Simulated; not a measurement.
# Se4Ag4Tb4, a composed functional: a self-consistent calculation at fixed positions

Program: an electronic-structure code (development build), plane waves with its own PAW datasets. The cell is a known structure type with other elements put in, then strained and with its atoms displaced. It was generated, and needn't be a real material.

## Input

Lengths are in Å, energies in eV and positions fractional. Keys for the starting density, mixing and convergence are left out.

```yaml
crystal:
  lattice:
    - [7.62632, 0.146588, -0.003985]
    - [0.090936, 4.628841, -0.099351]
    - [-0.004633, -0.186168, 8.550178]
  atoms:
    - { symbol: Se, position: [0.319017, 0.240221, 0.120605] }
    - { symbol: Se, position: [0.192284, 0.777473, 0.615124] }
    - { symbol: Se, position: [0.80363, 0.254949, 0.393406] }
    - { symbol: Se, position: [0.685266, 0.75448, 0.894782] }
    - { symbol: Ag, position: [0.675063, 0.254203, 0.080825] }
    - { symbol: Ag, position: [0.820895, 0.745905, 0.584815] }
    - { symbol: Ag, position: [0.174928, 0.26736, 0.419181] }
    - { symbol: Ag, position: [0.342181, 0.763171, 0.915597] }
    - { symbol: Tb, position: [0.500753, 0.260446, 0.680658] }
    - { symbol: Tb, position: [0.98683, 0.731644, 0.18127] }
    - { symbol: Tb, position: [0.981736, 0.246782, 0.829128] }
    - { symbol: Tb, position: [0.511337, 0.756322, 0.311236] }
kpoints:
  mp_grid: { grid: [3, 4, 2], shift: [0.0, 0.5, 0.0] }
magnetization:
  spin_polarized: false
scf:
  occupations: { method: fermi_dirac }
  lower_state_search: "off"
hamiltonian:
  pseudopotentials: { kind: paw }
  xc:
    exchange: { pbe: { weight: 1.0, kappa: 1.289, mu: 0.2102 } }
    correlation: lyp
basis:
  ecutwfc: 420
```

## Result

- Free energy: -91932.6830 eV per cell, -7661.0569 eV per atom (its zero depends on the PAW datasets)
- Energy extrapolated to zero smearing: -91931.7327 eV per cell
- Valence electrons: 216
- k-points at the start of the run: 12
- Spin: not polarised

Electrons near each atom are the smooth valence density's integral over a sphere (radii in Å: Se 1.40, Ag 1.40, Tb 1.40). The spheres may overlap, only waves up to 11 Å⁻¹ are summed, and the values aren't ionic charges.

| Atom | Electrons |
|---|---|
| Se 1 | 15.01 |
| Se 2 | 14.98 |
| Se 3 | 15.02 |
| Se 4 | 15.05 |
| Ag 5 | 18.10 |
| Ag 6 | 18.06 |
| Ag 7 | 18.02 |
| Ag 8 | 18.08 |
| Tb 9 | 16.81 |
| Tb 10 | 16.82 |
| Tb 11 | 16.82 |
| Tb 12 | 16.83 |

Long-wave Fourier components of the smooth valence density, as its integral over the cell times exp(-iG·r), in electrons:

| h k l | d, Å | Re | Im |
|---|---|---|---|
| 0 0 1 | 8.544 | 1.48 | -0.62 |
| 1 0 0 | 7.622 | -4.12 | 6.20 |
| 1 0 1 | 5.688 | -16.3 | 2.20 |
| 1 0 -1 | 5.687 | -16.8 | 2.44 |
| 0 1 0 | 4.623 | 0.04 | -0.22 |
| 0 0 2 | 4.272 | 2.87 | -0.59 |
| 0 1 -1 | 4.141 | 13.7 | -2.14 |
| 1 1 0 | 4.023 | -3.05 | -4.35 |
| 0 1 1 | 3.994 | -10.5 | 4.24 |
| 1 -1 0 | 3.886 | -1.27 | -1.94 |
| 2 0 0 | 3.811 | -14.3 | 4.39 |
| 1 0 2 | 3.727 | -0.54 | 2.36 |
| 1 0 -2 | 3.726 | 3.54 | 0.67 |
| 1 1 -1 | 3.693 | 6.16 | -10.2 |

This state isn't known to be the ground state.
